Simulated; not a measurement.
# Cu2La2Se2O2, PBE0: a self-consistent calculation at fixed positions

Program: an electronic-structure code (development build), plane waves with its own PAW datasets. The cell is strained, with displaced atoms. It was generated, and needn't be a real material.

## Input

Lengths are in Å, energies in eV and positions fractional. Keys for the starting density, mixing and convergence are left out.

```yaml
crystal:
  lattice:
    - [3.962616, 0.012264, 0.140074]
    - [0.012264, 4.103824, -0.00705]
    - [0.30299, -0.01525, 8.965104]
  atoms:
    - { symbol: Cu, position: [0.236024, 0.766065, 0.500084] }
    - { symbol: Cu, position: [0.781704, 0.288135, 0.495082] }
    - { symbol: La, position: [0.261732, 0.210942, 0.138491] }
    - { symbol: La, position: [0.757347, 0.762246, 0.843279] }
    - { symbol: Se, position: [0.245202, 0.215983, 0.660033] }
    - { symbol: Se, position: [0.778933, 0.71276, 0.314278] }
    - { symbol: O, position: [0.26008, 0.756623, 0.989624] }
    - { symbol: O, position: [0.747655, 0.260621, 0.98765] }
kpoints:
  mp_grid: { grid: [3, 3, 1], shift: [0, 0, 0] }
magnetization:
  spin_polarized: false
scf:
  occupations: { method: cold, width: 0.011 }
hamiltonian:
  pseudopotentials: { kind: paw }
  xc: pbe0
basis:
  ecutwfc: 420
```

## Result

The hybrid ran on the mesh above. Its free energy and density were then corrected to a 5×5×2 mesh, by adding the change that a PBE run showed between the two meshes.

- Free energy: -37842.8022 eV per cell, -4730.3503 eV per atom (its zero depends on the PAW datasets)
- Valence electrons: 104
- k-points at the start of the run: 5
- Spin: not polarised

Electrons near each atom are the smooth valence density's integral over a sphere (radii in Å: Cu 1.40, La 1.40, Se 1.40, O 0.95). The spheres may overlap, only waves up to 11 Å⁻¹ are summed, and the values aren't ionic charges.

| Atom | Electrons |
|---|---|
| Cu 1 | 18.55 |
| Cu 2 | 18.56 |
| La 3 | 8.22 |
| La 4 | 8.21 |
| Se 5 | 15.24 |
| Se 6 | 15.19 |
| O 7 | 5.74 |
| O 8 | 5.73 |

Long-wave Fourier components of the smooth valence density, as its integral over the cell times exp(-iG·r), in electrons:

| h k l | d, Å | Re | Im |
|---|---|---|---|
| 0 0 1 | 8.949 | -27.6 | -0.21 |
| 0 0 2 | 4.474 | 25.6 | -0.26 |
| 0 1 0 | 4.104 | -0.67 | 0.51 |
| 1 0 0 | 3.956 | 6.78 | -0.43 |
| 0 1 -1 | 3.736 | -9.41 | -3.37 |
| 0 1 1 | 3.725 | 15.1 | 5.28 |
| 1 0 1 | 3.714 | 7.19 | 0.26 |
| 1 0 -1 | 3.529 | -19.3 | 2.91 |
| 1 0 2 | 3.071 | -24.6 | -2.25 |
| 0 1 -2 | 3.030 | 22.4 | 1.53 |
| 0 1 2 | 3.019 | -25.6 | -8.16 |
| 0 0 3 | 2.983 | -6.52 | 4.57 |
| 1 0 -2 | 2.867 | 27.3 | -5.39 |
| 1 1 0 | 2.857 | 8.08 | -10.3 |

This state isn't known to be the ground state.
